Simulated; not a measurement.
# HgCsF6, LDA with spin-orbit coupling: a self-consistent calculation at fixed positions

Program: an electronic-structure code (development build), plane waves with its own PAW datasets. The cell is a known structure type with other elements put in, at an estimated volume. It was generated, and needn't be a real material.

## Input

Lengths are in Å, energies in eV and positions fractional. Keys for the starting density, mixing and convergence are left out.

```yaml
crystal:
  lattice:
    - [3.829063, 2.210708, 2.611299]
    - [-3.829063, 2.210708, 2.611299]
    - [0.0, -4.421425, 2.611299]
  atoms:
    - { symbol: Hg, position: [0.0, 0.0, 0.0] }
    - { symbol: Cs, position: [0.5, 0.5, 0.5] }
    - { symbol: F, position: [0.716, 0.789, 0.103] }
    - { symbol: F, position: [0.103, 0.716, 0.789] }
    - { symbol: F, position: [0.789, 0.103, 0.716] }
    - { symbol: F, position: [0.284, 0.211, 0.897] }
    - { symbol: F, position: [0.897, 0.284, 0.211] }
    - { symbol: F, position: [0.211, 0.897, 0.284] }
kpoints:
  mp_grid: { grid: [4, 4, 4], shift: [0.5, 0.5, 0.5] }
magnetization:
  noncollinear: true
  spin_orbit: true
scf:
  occupations: { method: gaussian, width: 0.0329 }
hamiltonian:
  pseudopotentials: { kind: paw_fr }
  xc: lda
basis:
  ecutwfc: 420
```

## Result

- Free energy: -23825.9357 eV per cell, -2978.2420 eV per atom (its zero depends on the PAW datasets)
- Energy extrapolated to zero smearing: -23825.9315 eV per cell
- Valence electrons: 71
- k-points at the start of the run: 12
- Spin: spinor wavefunctions, with every site's spin moment under 0.01 μB

Electrons near each atom are the smooth valence density's integral over a sphere (radii in Å: Hg 1.40, Cs 1.40, F 0.96). The spheres may overlap, only waves up to 11 Å⁻¹ are summed, and the values aren't ionic charges.

| Atom | Electrons |
|---|---|
| Hg 1 | 20.03 |
| Cs 2 | 6.66 |
| F 3 | 6.68 |
| F 4 | 6.68 |
| F 5 | 6.68 |
| F 6 | 6.68 |
| F 7 | 6.68 |
| F 8 | 6.68 |

Long-wave Fourier components of the smooth valence density, as its integral over the cell times exp(-iG·r), in electrons:

| h k l | d, Å | Re | Im |
|---|---|---|---|
| 0 1 0 | 5.062 | 21.0 | 0.00 |
| 0 0 1 | 5.062 | 21.0 | 0.00 |
| 1 0 0 | 5.062 | 21.0 | 0.00 |
| 0 1 -1 | 3.829 | 15.6 | 0.00 |
| 1 0 -1 | 3.829 | 15.6 | 0.00 |
| 1 -1 0 | 3.829 | 15.6 | 0.00 |
| 0 1 1 | 3.373 | 19.2 | 0.00 |
| 1 1 0 | 3.373 | 19.2 | 0.00 |
| 1 0 1 | 3.373 | 19.2 | 0.00 |
| 1 1 -1 | 3.054 | 15.9 | 0.00 |
| 1 -1 1 | 3.054 | 15.9 | 0.00 |
| 1 -1 -1 | 3.054 | 15.9 | 0.00 |
| 1 1 1 | 2.611 | -14.6 | 0.00 |
| 0 2 0 | 2.531 | -2.45 | 0.00 |

A later search on this cell and these settings reached a state 6.0 meV per atom lower, so the state above isn't the ground state.
